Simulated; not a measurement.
# Bi4Br4S4, PBEsol with spin-orbit coupling: a self-consistent calculation at fixed positions

Program: an electronic-structure code (development build), plane waves with its own PAW datasets. The cell is a known structure type with other elements put in, then strained and with its atoms displaced. It was generated, and needn't be a real material.

## Input

Lengths are in Å, energies in eV and positions fractional. Keys for the starting density, mixing and convergence are left out.

```yaml
crystal:
  lattice:
    - [7.658819, -0.064753, 0.079939]
    - [-0.083001, 10.117304, 0.2735]
    - [0.041527, 0.110841, 3.984967]
  atoms:
    - { symbol: Bi, position: [0.14896, 0.13855, 0.286963] }
    - { symbol: Bi, position: [0.874978, 0.851194, 0.629124] }
    - { symbol: Bi, position: [0.647946, 0.380904, 0.216053] }
    - { symbol: Bi, position: [0.3427, 0.624294, 0.836922] }
    - { symbol: Br, position: [0.525696, 0.799163, 0.182504] }
    - { symbol: Br, position: [0.523419, 0.21131, 0.760543] }
    - { symbol: Br, position: [0.954093, 0.727109, 0.235938] }
    - { symbol: Br, position: [0.981083, 0.283772, 0.833546] }
    - { symbol: S, position: [0.763268, 0.049404, 0.212618] }
    - { symbol: S, position: [0.224164, 0.95551, 0.781251] }
    - { symbol: S, position: [0.23715, 0.438838, 0.295682] }
    - { symbol: S, position: [0.763994, 0.543118, 0.776991] }
kpoints:
  mp_grid: { grid: [3, 2, 5], shift: [0.0, 0.5, 0.5] }
magnetization:
  noncollinear: true
  spin_orbit: true
scf:
  occupations: { method: gaussian, width: 0.1873 }
hamiltonian:
  pseudopotentials: { kind: paw_fr }
  xc: pbesol
basis:
  ecutwfc: 420
```

## Result

- Free energy: -63616.6920 eV per cell, -5301.3910 eV per atom (its zero depends on the PAW datasets)
- Energy extrapolated to zero smearing: -63616.6863 eV per cell
- Valence electrons: 112
- k-points at the start of the run: 15
- Spin: spinor wavefunctions, with every site's spin moment under 0.01 μB

Electrons near each atom are the smooth valence density's integral over a sphere (radii in Å: Bi 1.40, Br 1.40, S 1.32). The spheres may overlap, only waves up to 11 Å⁻¹ are summed, and the values aren't ionic charges.

| Atom | Electrons |
|---|---|
| Bi 1 | 12.69 |
| Bi 2 | 13.12 |
| Bi 3 | 12.75 |
| Bi 4 | 12.68 |
| Br 5 | 6.06 |
| Br 6 | 6.09 |
| Br 7 | 6.56 |
| Br 8 | 6.12 |
| S 9 | 5.09 |
| S 10 | 5.13 |
| S 11 | 5.10 |
| S 12 | 5.23 |

Long-wave Fourier components of the smooth valence density, as its integral over the cell times exp(-iG·r), in electrons:

| h k l | d, Å | Re | Im |
|---|---|---|---|
| 0 1 0 | 10.105 | -1.42 | 0.04 |
| 1 0 0 | 7.657 | 3.98 | 2.70 |
| 1 -1 0 | 6.155 | 17.6 | -2.84 |
| 1 1 0 | 6.052 | 13.7 | 0.50 |
| 0 2 0 | 5.052 | -7.86 | 1.48 |
| 1 -2 0 | 4.251 | 20.1 | -3.40 |
| 1 2 0 | 4.183 | -25.7 | -1.80 |
| 0 0 1 | 3.980 | 3.78 | -3.60 |
| 2 0 0 | 3.828 | -8.72 | 0.30 |
| 0 1 1 | 3.775 | -23.0 | -2.60 |
| 0 1 -1 | 3.635 | 6.04 | -0.04 |
| 2 -1 0 | 3.601 | 30.8 | -2.55 |
| 1 0 1 | 3.563 | -6.45 | -2.89 |
| 2 1 0 | 3.559 | -23.4 | -0.08 |

This state isn't known to be the ground state.
